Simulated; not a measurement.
# Ga4Eu2, PBE: a self-consistent calculation at fixed positions

Program: an electronic-structure code (development build), plane waves with its own PAW datasets. The cell is a known structure type with other elements put in, then strained and with its atoms displaced. It was generated, and needn't be a real material.

## Input

Lengths are in Å, energies in eV and positions fractional. Keys for the starting density, mixing and convergence are left out.

```yaml
crystal:
  lattice:
    - [0.061761, 4.325876, -0.052059]
    - [4.313238, 0.061761, 0.057965]
    - [2.091986, 2.2796, -6.858848]
  atoms:
    - { symbol: Ga, position: [0.427604, 0.380206, 0.191874] }
    - { symbol: Ga, position: [0.21045, 0.673751, 0.675965] }
    - { symbol: Ga, position: [0.318563, 0.858272, 0.361349] }
    - { symbol: Ga, position: [0.570303, 0.573575, 0.830258] }
    - { symbol: Eu, position: [0.972566, 0.9461, 0.029203], spin: 7.0 }
    - { symbol: Eu, position: [0.698726, 0.291719, 0.512674], spin: 7.0 }
kpoints:
  mp_grid: { grid: [5, 4, 3], shift: [0.0, 0.5, 0.5] }
magnetization:
  spin_polarized: true
scf:
  occupations: { method: fermi_dirac }
hamiltonian:
  pseudopotentials: { kind: paw }
  xc: pbe
basis:
  ecutwfc: 420
```

## Result

- Free energy: -32666.6183 eV per cell, -5444.4364 eV per atom (its zero depends on the PAW datasets)
- Energy extrapolated to zero smearing: -32666.4910 eV per cell
- Valence electrons: 86
- k-points at the start of the run: 30
- Spin: collinear
- Total spin moment of the cell: about 14.0 μB

Electrons near each atom are the smooth valence density's integral over a sphere (radii in Å: Ga 1.40, Eu 1.40). The spheres may overlap, only waves up to 11 Å⁻¹ are summed, and the values aren't ionic charges. The spin moments are the program's own, from other spheres that don't overlap.

| Atom | Electrons | Spin moment, μB |
|---|---|---|
| Ga 1 | 12.33 | 0.00 |
| Ga 2 | 12.58 | 0.00 |
| Ga 3 | 12.51 | 0.00 |
| Ga 4 | 12.37 | 0.00 |
| Eu 5 | 14.80 | 6.67 |
| Eu 6 | 14.88 | 6.59 |

Long-wave Fourier components of the smooth valence density, as its integral over the cell times exp(-iG·r), in electrons:

| h k l | d, Å | Re | Im |
|---|---|---|---|
| 0 0 1 | 6.858 | -3.24 | -0.69 |
| 1 0 1 | 4.154 | 2.40 | 5.50 |
| 0 1 0 | 4.146 | -7.04 | 7.31 |
| 1 0 0 | 4.094 | -12.7 | -6.28 |
| 0 1 1 | 4.080 | -6.24 | -6.92 |
| 0 0 2 | 3.429 | 0.69 | -2.05 |
| 1 0 2 | 3.182 | 13.4 | 8.60 |
| 0 1 -1 | 3.181 | 13.8 | 15.7 |
| 1 0 -1 | 3.103 | 13.3 | -1.18 |
| 1 1 1 | 3.098 | 0.23 | 10.5 |
| 0 1 2 | 3.094 | 8.62 | -6.20 |
| 1 -1 0 | 3.009 | 1.60 | -9.60 |
| 1 1 0 | 2.825 | 36.2 | 4.28 |
| 1 1 2 | 2.821 | 32.0 | -3.10 |

This state isn't known to be the ground state.
